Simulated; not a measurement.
# Fe10Dy2, PBE: a self-consistent calculation at fixed positions

Program: an electronic-structure code (development build), plane waves with its own PAW datasets. The cell is strained, with displaced atoms. It was generated, and needn't be a real material.

## Input

Lengths are in Å, energies in eV and positions fractional. Keys for the starting density, mixing and convergence are left out.

```yaml
crystal:
  lattice:
    - [2.594195, 4.278078, -0.108526]
    - [-2.419271, 4.072229, 3.958606]
    - [2.485888, -4.320402, 4.255275]
  atoms:
    - { symbol: Fe, position: [0.320322, 0.633509, 0.328666] }
    - { symbol: Fe, position: [0.347669, 0.142833, 0.816357] }
    - { symbol: Fe, position: [0.685633, 0.810604, 0.176917] }
    - { symbol: Fe, position: [0.572361, 0.359893, 0.648021] }
    - { symbol: Fe, position: [0.497888, 0.49748, 0.991894] }
    - { symbol: Fe, position: [0.467384, 0.994824, 0.528124] }
    - { symbol: Fe, position: [0.488958, 0.20908, 0.221408] }
    - { symbol: Fe, position: [0.455864, 0.749543, 0.725057] }
    - { symbol: Fe, position: [0.039055, 0.521817, 0.028623] }
    - { symbol: Fe, position: [0.984623, 0.015407, 0.535372] }
    - { symbol: Dy, position: [0.033917, 0.985562, 0.980482] }
    - { symbol: Dy, position: [0.966348, 0.52486, 0.517901] }
kpoints:
  mp_grid: { grid: [4, 3, 3], shift: [0.0, 0.0, 0.0] }
magnetization:
  spin_polarized: false
scf:
  occupations: { method: fermi_dirac }
  lower_state_search: "off"
hamiltonian:
  pseudopotentials: { kind: paw }
  xc: pbe
basis:
  ecutwfc: 420
```

## Result

- Free energy: -66003.8965 eV per cell, -5500.3247 eV per atom (its zero depends on the PAW datasets)
- Energy extrapolated to zero smearing: -66002.8519 eV per cell
- Valence electrons: 200
- k-points at the start of the run: 19
- Spin: not polarised

Electrons near each atom are the smooth valence density's integral over a sphere (radii in Å: Fe 1.40, Dy 1.40). The spheres may overlap, only waves up to 11 Å⁻¹ are summed, and the values aren't ionic charges.

| Atom | Electrons |
|---|---|
| Fe 1 | 16.04 |
| Fe 2 | 16.17 |
| Fe 3 | 15.83 |
| Fe 4 | 15.92 |
| Fe 5 | 15.93 |
| Fe 6 | 16.14 |
| Fe 7 | 15.82 |
| Fe 8 | 16.23 |
| Fe 9 | 15.98 |
| Fe 10 | 15.89 |
| Dy 11 | 17.98 |
| Dy 12 | 18.03 |

Long-wave Fourier components of the smooth valence density, as its integral over the cell times exp(-iG·r), in electrons:

| h k l | d, Å | Re | Im |
|---|---|---|---|
| 0 0 1 | 6.055 | -2.65 | 7.20 |
| 0 1 0 | 5.785 | -0.64 | 7.28 |
| 1 0 0 | 4.398 | -27.0 | -14.6 |
| 1 0 -1 | 4.354 | -4.76 | 0.52 |
| 0 1 -1 | 4.270 | -18.4 | -8.28 |
| 1 1 -1 | 4.230 | -20.8 | -3.80 |
| 1 1 0 | 4.183 | -1.05 | 7.50 |
| 0 1 1 | 4.101 | 5.20 | 7.65 |
| 1 0 1 | 3.083 | 9.92 | -8.72 |
| 1 -1 0 | 3.071 | 4.69 | -10.7 |
| 1 0 -2 | 3.038 | 29.6 | -2.15 |
| 0 0 2 | 3.027 | 22.1 | -21.3 |
| 1 1 -2 | 3.026 | 4.02 | -12.5 |
| 1 -1 -1 | 3.024 | 15.0 | -5.25 |

This state isn't known to be the ground state.
